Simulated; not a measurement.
# NaBa2ReO6, r2SCAN: a self-consistent calculation at fixed positions

Program: an electronic-structure code (development build), plane waves with its own PAW datasets. The cell matches entry 1530581 of the Crystallography Open Database, at 1.021 times its volume per atom.

## Input

Lengths are in Å, energies in eV and positions fractional. Keys for the starting density, mixing and convergence are left out.

```yaml
crystal:
  lattice:
    - [0.0, 4.167573, 4.167573]
    - [4.167573, 0.0, 4.167573]
    - [4.167573, 4.167573, 0.0]
  atoms:
    - { symbol: Na, position: [0.5, 0.5, 0.5] }
    - { symbol: Ba, position: [0.25, 0.25, 0.25] }
    - { symbol: Ba, position: [0.75, 0.75, 0.75] }
    - { symbol: Re, position: [0.0, 0.0, 0.0] }
    - { symbol: O, position: [0.776, 0.224, 0.224] }
    - { symbol: O, position: [0.224, 0.776, 0.224] }
    - { symbol: O, position: [0.224, 0.776, 0.776] }
    - { symbol: O, position: [0.776, 0.224, 0.776] }
    - { symbol: O, position: [0.224, 0.224, 0.776] }
    - { symbol: O, position: [0.776, 0.776, 0.224] }
kpoints:
  mp_grid: { grid: [4, 4, 4], shift: [0.0, 0.0, 0.0] }
magnetization:
  spin_polarized: false
scf:
  occupations: { method: fermi_dirac, width: 0.0123 }
  lower_state_search: "off"
hamiltonian:
  pseudopotentials: { kind: paw }
  xc: r2scan
basis:
  ecutwfc: 500
```

## Result

- Free energy: -27719.6990 eV per cell, -2771.9699 eV per atom (its zero depends on the PAW datasets)
- Energy extrapolated to zero smearing: -27719.6990 eV per cell
- Valence electrons: 80
- k-points at the start of the run: 8
- Spin: not polarised

Electrons near each atom are the smooth valence density's integral over a sphere (radii in Å: Na 1.40, Ba 1.40, Re 1.40, O 0.95). The spheres may overlap, only waves up to 11 Å⁻¹ are summed, and the values aren't ionic charges.

| Atom | Electrons |
|---|---|
| Na 1 | 8.58 |
| Ba 2 | 7.33 |
| Ba 3 | 7.33 |
| Re 4 | 15.17 |
| O 5 | 5.77 |
| O 6 | 5.77 |
| O 7 | 5.77 |
| O 8 | 5.77 |
| O 9 | 5.77 |
| O 10 | 5.77 |

Long-wave Fourier components of the smooth valence density, as its integral over the cell times exp(-iG·r), in electrons:

| h k l | d, Å | Re | Im |
|---|---|---|---|
| 0 0 1 | 4.812 | 8.76 | 0.00 |
| 0 1 0 | 4.812 | 8.76 | 0.00 |
| 1 0 0 | 4.812 | 8.76 | 0.00 |
| 1 1 1 | 4.812 | 8.76 | 0.00 |
| 0 1 1 | 4.168 | 18.1 | 0.00 |
| 1 0 1 | 4.168 | 18.1 | 0.00 |
| 1 1 0 | 4.168 | 18.1 | 0.00 |
| 0 1 -1 | 2.947 | 13.0 | 0.00 |
| 1 0 -1 | 2.947 | 13.0 | 0.00 |
| 1 1 2 | 2.947 | 13.0 | 0.00 |
| 1 -1 0 | 2.947 | 13.0 | 0.00 |
| 1 2 1 | 2.947 | 13.0 | 0.00 |
| 2 1 1 | 2.947 | 13.0 | 0.00 |
| 0 1 2 | 2.513 | -0.89 | 0.00 |

This state isn't known to be the ground state.
